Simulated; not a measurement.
# Os2LuSi2, a composed functional: a self-consistent calculation at fixed positions

Program: an electronic-structure code (development build), plane waves with its own PAW datasets. The cell is strained, with displaced atoms. It was generated, and needn't be a real material.

## Input

Lengths are in Å, energies in eV and positions fractional. Keys for the starting density, mixing and convergence are left out.

```yaml
crystal:
  lattice:
    - [-0.004456, 4.122972, -0.01028]
    - [4.088988, -0.004456, 0.036865]
    - [1.999432, 2.071203, -4.788325]
  atoms:
    - { symbol: Os, position: [0.703533, 0.23525, 0.513976], spin: 2.0 }
    - { symbol: Os, position: [0.246763, 0.761213, 0.481313], spin: 2.0 }
    - { symbol: Lu, position: [0.01967, 0.980397, 0.987176] }
    - { symbol: Si, position: [0.351288, 0.411429, 0.267323] }
    - { symbol: Si, position: [0.633791, 0.614068, 0.734814] }
kpoints:
  mp_grid: { grid: [3, 3, 2], shift: [0, 0, 0] }
magnetization:
  spin_polarized: true
scf:
  occupations: { method: fermi_dirac }
hamiltonian:
  pseudopotentials: { kind: paw }
  xc:
    exchange: pbe
    correlation: pbe
    exx: { coeff: 0.197, omega: 0.158 }
basis:
  ecutwfc: 420
```

## Result

The hybrid ran on the mesh above. Its free energy and density were then corrected to a 5×5×4 mesh, by adding the change that a PBE run showed between the two meshes.

- Free energy: -38778.7037 eV per cell, -7755.7407 eV per atom (its zero depends on the PAW datasets)
- Valence electrons: 65
- k-points at the start of the run: 10
- Spin: collinear, with every site's spin moment under 0.01 μB

Electrons near each atom are the smooth valence density's integral over a sphere (radii in Å: Os 1.40, Lu 1.40, Si 1.40). The spheres may overlap, only waves up to 11 Å⁻¹ are summed, and the values aren't ionic charges.

| Atom | Electrons |
|---|---|
| Os 1 | 15.33 |
| Os 2 | 15.39 |
| Lu 3 | 22.83 |
| Si 4 | 4.48 |
| Si 5 | 4.29 |

Long-wave Fourier components of the smooth valence density, as its integral over the cell times exp(-iG·r), in electrons:

| h k l | d, Å | Re | Im |
|---|---|---|---|
| 0 0 1 | 4.801 | -4.91 | 1.32 |
| 1 0 1 | 3.795 | 17.4 | -0.82 |
| 0 1 0 | 3.786 | 18.1 | 2.64 |
| 1 0 0 | 3.782 | 13.8 | -3.00 |
| 0 1 1 | 3.738 | 17.5 | 4.07 |
| 1 -1 0 | 2.906 | 0.78 | -6.46 |
| 1 1 1 | 2.900 | 1.48 | -1.98 |
| 0 1 -1 | 2.542 | 13.5 | 0.58 |
| 1 0 2 | 2.534 | 17.3 | 0.79 |
| 1 0 -1 | 2.522 | 19.5 | -2.54 |
| 1 -1 1 | 2.504 | 29.6 | -0.18 |
| 0 1 2 | 2.499 | 13.8 | 4.08 |
| 1 1 0 | 2.493 | 29.2 | 2.42 |
| 1 1 2 | 2.472 | 28.7 | 5.28 |

This state isn't known to be the ground state.
